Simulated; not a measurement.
# Pt3Er3In3, r2SCAN: a self-consistent calculation at fixed positions

Program: an electronic-structure code (development build), plane waves with its own PAW datasets. The cell is strained, with displaced atoms. It was generated, and needn't be a real material.

## Input

Lengths are in Å, energies in eV and positions fractional. Keys for the starting density, mixing and convergence are left out.

```yaml
crystal:
  lattice:
    - [7.547769, -0.019167, 0.011872]
    - [-3.790484, 6.561527, 0.013364]
    - [0.005944, 0.011159, 3.734507]
  atoms:
    - { symbol: Pt, position: [0.38472, 0.707576, 0.066518] }
    - { symbol: Pt, position: [0.671912, 0.343379, 0.985548] }
    - { symbol: Er, position: [0.635462, 0.007291, 0.496709] }
    - { symbol: Er, position: [0.418158, 0.430817, 0.436685] }
    - { symbol: Er, position: [0.025213, 0.593284, 0.530284] }
    - { symbol: Pt, position: [0.029187, 0.005951, 0.53694] }
    - { symbol: In, position: [0.26184, 0.016366, 0.963707] }
    - { symbol: In, position: [0.758466, 0.770404, 0.94919] }
    - { symbol: In, position: [0.062121, 0.30225, 0.979692] }
kpoints:
  mp_grid: { grid: [3, 3, 5], shift: [0.0, 0.5, 0.5] }
magnetization:
  spin_polarized: false
scf:
  occupations: { method: fermi_dirac }
  lower_state_search: standard
hamiltonian:
  pseudopotentials: { kind: paw }
  xc: r2scan
basis:
  ecutwfc: 500
```

## Result

- Free energy: -90742.9866 eV per cell, -10082.5541 eV per atom (its zero depends on the PAW datasets)
- Energy extrapolated to zero smearing: -90742.4186 eV per cell
- Valence electrons: 159
- k-points at the start of the run: 23
- Spin: not polarised

Electrons near each atom are the smooth valence density's integral over a sphere (radii in Å: Pt 1.40, Er 1.40, In 1.40). The spheres may overlap, only waves up to 11 Å⁻¹ are summed, and the values aren't ionic charges.

| Atom | Electrons |
|---|---|
| Pt 1 | 17.25 |
| Pt 2 | 17.05 |
| Er 3 | 20.11 |
| Er 4 | 20.16 |
| Er 5 | 20.04 |
| Pt 6 | 17.40 |
| In 7 | 11.80 |
| In 8 | 11.80 |
| In 9 | 11.70 |

Long-wave Fourier components of the smooth valence density, as its integral over the cell times exp(-iG·r), in electrons:

| h k l | d, Å | Re | Im |
|---|---|---|---|
| 1 -1 0 | 6.555 | 1.58 | 6.38 |
| 0 1 0 | 6.552 | -2.63 | 2.56 |
| 1 0 0 | 6.526 | -4.30 | -1.68 |
| 1 -2 0 | 3.789 | 14.4 | 13.3 |
| 2 -1 0 | 3.774 | 1.14 | -21.8 |
| 1 1 0 | 3.772 | 7.39 | 12.3 |
| 0 0 1 | 3.734 | -9.46 | 1.27 |
| 2 -2 0 | 3.277 | 14.0 | -2.50 |
| 0 2 0 | 3.276 | 21.8 | 5.67 |
| 2 0 0 | 3.263 | 16.0 | -12.8 |
| 0 1 1 | 3.253 | -4.35 | 6.42 |
| 1 0 1 | 3.249 | -16.2 | 14.8 |
| 1 -1 -1 | 3.245 | -11.2 | -2.86 |
| 1 -1 1 | 3.244 | 5.12 | -5.55 |

This state isn't known to be the ground state.
